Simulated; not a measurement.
# InLi2AuK2O4Pr2, r2SCAN: a self-consistent calculation at fixed positions

Program: an electronic-structure code (development build), plane waves with its own PAW datasets. The cell is a stack of two films. It was generated, and needn't be a real material.

## Input

Lengths are in Å, energies in eV and positions fractional. Keys for the starting density, mixing and convergence are left out.

```yaml
crystal:
  lattice:
    - [4.029198, -0.014328, 0.093005]
    - [2.00219, 3.326918, -0.019065]
    - [0.337573, -0.274801, 14.338403]
  atoms:
    - { symbol: In, position: [0.29531, 0.272272, 0.116037] }
    - { symbol: Li, position: [0.632821, 0.668527, 0.212272] }
    - { symbol: Au, position: [0.89174, 0.963571, 0.041216] }
    - { symbol: Li, position: [0.01613, 0.884904, 0.268116] }
    - { symbol: K, position: [0.45355, 0.813594, 0.396962] }
    - { symbol: K, position: [0.134324, 0.516003, 0.714873] }
    - { symbol: O, position: [0.493391, 0.849855, 0.625347] }
    - { symbol: O, position: [0.100722, 0.480518, 0.936507] }
    - { symbol: O, position: [0.134362, 0.507407, 0.503492] }
    - { symbol: O, position: [0.767154, 0.19415, 0.82897] }
    - { symbol: Pr, position: [0.792854, 0.194088, 0.562474] }
    - { symbol: Pr, position: [0.468893, 0.850386, 0.900902] }
kpoints:
  mp_grid: { grid: [5, 5, 2], shift: [0.0, 0.5, 0.0] }
magnetization:
  spin_polarized: false
scf:
  occupations: { method: fermi_dirac }
  lower_state_search: standard
hamiltonian:
  pseudopotentials: { kind: paw }
  xc: r2scan
total_charge: -2
basis:
  ecutwfc: 500
```

## Result

- Free energy: -38421.0278 eV per cell, -3201.7523 eV per atom (its zero depends on the PAW datasets)
- Energy extrapolated to zero smearing: -38420.7160 eV per cell
- Valence electrons: 108
- k-points at the start of the run: 26
- Spin: not polarised

Electrons near each atom are the smooth valence density's integral over a sphere (radii in Å: In 1.40, Li 1.40, Au 1.40, K 1.40, O 0.95, Pr 1.40). The spheres may overlap, only waves up to 11 Å⁻¹ are summed, and the values aren't ionic charges.

| Atom | Electrons |
|---|---|
| In 1 | 12.08 |
| Li 2 | 3.05 |
| Au 3 | 18.46 |
| Li 4 | 2.85 |
| K 5 | 8.06 |
| K 6 | 8.05 |
| O 7 | 5.74 |
| O 8 | 5.80 |
| O 9 | 5.72 |
| O 10 | 5.68 |
| Pr 11 | 10.68 |
| Pr 12 | 10.74 |

Long-wave Fourier components of the smooth valence density, as its integral over the cell times exp(-iG·r), in electrons:

| h k l | d, Å | Re | Im |
|---|---|---|---|
| 0 0 1 | 14.319 | 15.7 | 8.19 |
| 0 0 2 | 7.159 | 24.3 | -11.0 |
| 0 0 3 | 4.773 | -0.03 | -1.29 |
| 0 0 4 | 3.580 | -7.66 | -8.05 |
| 1 0 0 | 3.455 | 4.83 | -0.98 |
| 1 1 0 | 3.437 | -3.95 | 9.85 |
| 1 0 1 | 3.405 | 4.38 | 1.56 |
| 1 1 1 | 3.357 | -1.44 | 12.3 |
| 0 1 0 | 3.332 | 9.46 | 1.12 |
| 1 1 -1 | 3.327 | -2.63 | 10.9 |
| 1 0 -1 | 3.314 | 11.4 | 0.46 |
| 0 1 -1 | 3.273 | 9.13 | 1.81 |
| 0 1 1 | 3.218 | 11.6 | -8.03 |
| 1 0 2 | 3.187 | 7.12 | -3.15 |

This state isn't known to be the ground state.
